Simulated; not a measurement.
# F8Ta2As2, PBE: a self-consistent calculation at fixed positions

Program: an electronic-structure code (development build), plane waves with its own PAW datasets. The cell is a known structure type with other elements put in, then strained and with its atoms displaced. It was generated, and needn't be a real material.

## Input

Lengths are in Å, energies in eV and positions fractional. Keys for the starting density, mixing and convergence are left out.

```yaml
crystal:
  lattice:
    - [5.766743, -0.018947, 0.006542]
    - [-0.013994, 4.245691, -0.060883]
    - [-2.763608, -0.08934, 6.84961]
  atoms:
    - { symbol: F, position: [0.522051, 0.921609, 0.684202] }
    - { symbol: F, position: [0.456904, 0.442996, 0.286415] }
    - { symbol: Ta, position: [0.092163, 0.774655, 0.80332] }
    - { symbol: Ta, position: [0.884996, 0.333329, 0.248126] }
    - { symbol: F, position: [0.516447, 0.364157, 0.893234] }
    - { symbol: F, position: [0.498266, 0.809725, 0.133673] }
    - { symbol: As, position: [0.521646, 0.308649, 0.69295] }
    - { symbol: As, position: [0.438269, 0.784421, 0.326918] }
    - { symbol: F, position: [0.83406, 0.319999, 0.820194] }
    - { symbol: F, position: [0.183474, 0.878808, 0.156164] }
    - { symbol: F, position: [0.221881, 0.321352, 0.580467] }
    - { symbol: F, position: [0.746196, 0.809749, 0.419262] }
kpoints:
  mp_grid: { grid: [4, 4, 3], shift: [0.0, 0.5, 0.5] }
magnetization:
  spin_polarized: false
scf:
  occupations: { method: fermi_dirac }
  lower_state_search: "off"
hamiltonian:
  pseudopotentials: { kind: paw }
  xc: pbe
basis:
  ecutwfc: 420
```

## Result

- Free energy: -36017.2052 eV per cell, -3001.4338 eV per atom (its zero depends on the PAW datasets)
- Energy extrapolated to zero smearing: -36016.9377 eV per cell
- Valence electrons: 112
- k-points at the start of the run: 24
- Spin: not polarised

Electrons near each atom are the smooth valence density's integral over a sphere (radii in Å: F 0.96, Ta 1.40, As 1.40). The spheres may overlap, only waves up to 11 Å⁻¹ are summed, and the values aren't ionic charges.

| Atom | Electrons |
|---|---|
| F 1 | 6.88 |
| F 2 | 7.11 |
| Ta 3 | 10.71 |
| Ta 4 | 10.72 |
| F 5 | 7.05 |
| F 6 | 6.99 |
| As 7 | 18.69 |
| As 8 | 19.40 |
| F 9 | 6.85 |
| F 10 | 6.95 |
| F 11 | 6.90 |
| F 12 | 6.88 |

Long-wave Fourier components of the smooth valence density, as its integral over the cell times exp(-iG·r), in electrons:

| h k l | d, Å | Re | Im |
|---|---|---|---|
| 0 0 1 | 6.851 | -6.97 | -0.68 |
| 1 0 0 | 5.350 | -27.0 | -2.39 |
| 1 0 -1 | 5.279 | 10.4 | -1.96 |
| 0 1 0 | 4.244 | -5.47 | 2.42 |
| 0 1 -1 | 3.655 | -20.8 | 3.33 |
| 1 0 1 | 3.613 | 5.95 | 0.94 |
| 0 1 1 | 3.562 | 20.5 | -2.42 |
| 1 0 -2 | 3.548 | 19.5 | -4.57 |
| 0 0 2 | 3.425 | -35.2 | 3.58 |
| 1 -1 0 | 3.353 | -9.10 | -1.66 |
| 1 1 -1 | 3.317 | 43.7 | -3.05 |
| 1 -1 -1 | 3.299 | -32.7 | -13.1 |
| 1 1 0 | 3.298 | 12.1 | -6.34 |
| 2 0 -1 | 2.883 | -13.5 | -7.73 |

This state isn't known to be the ground state.
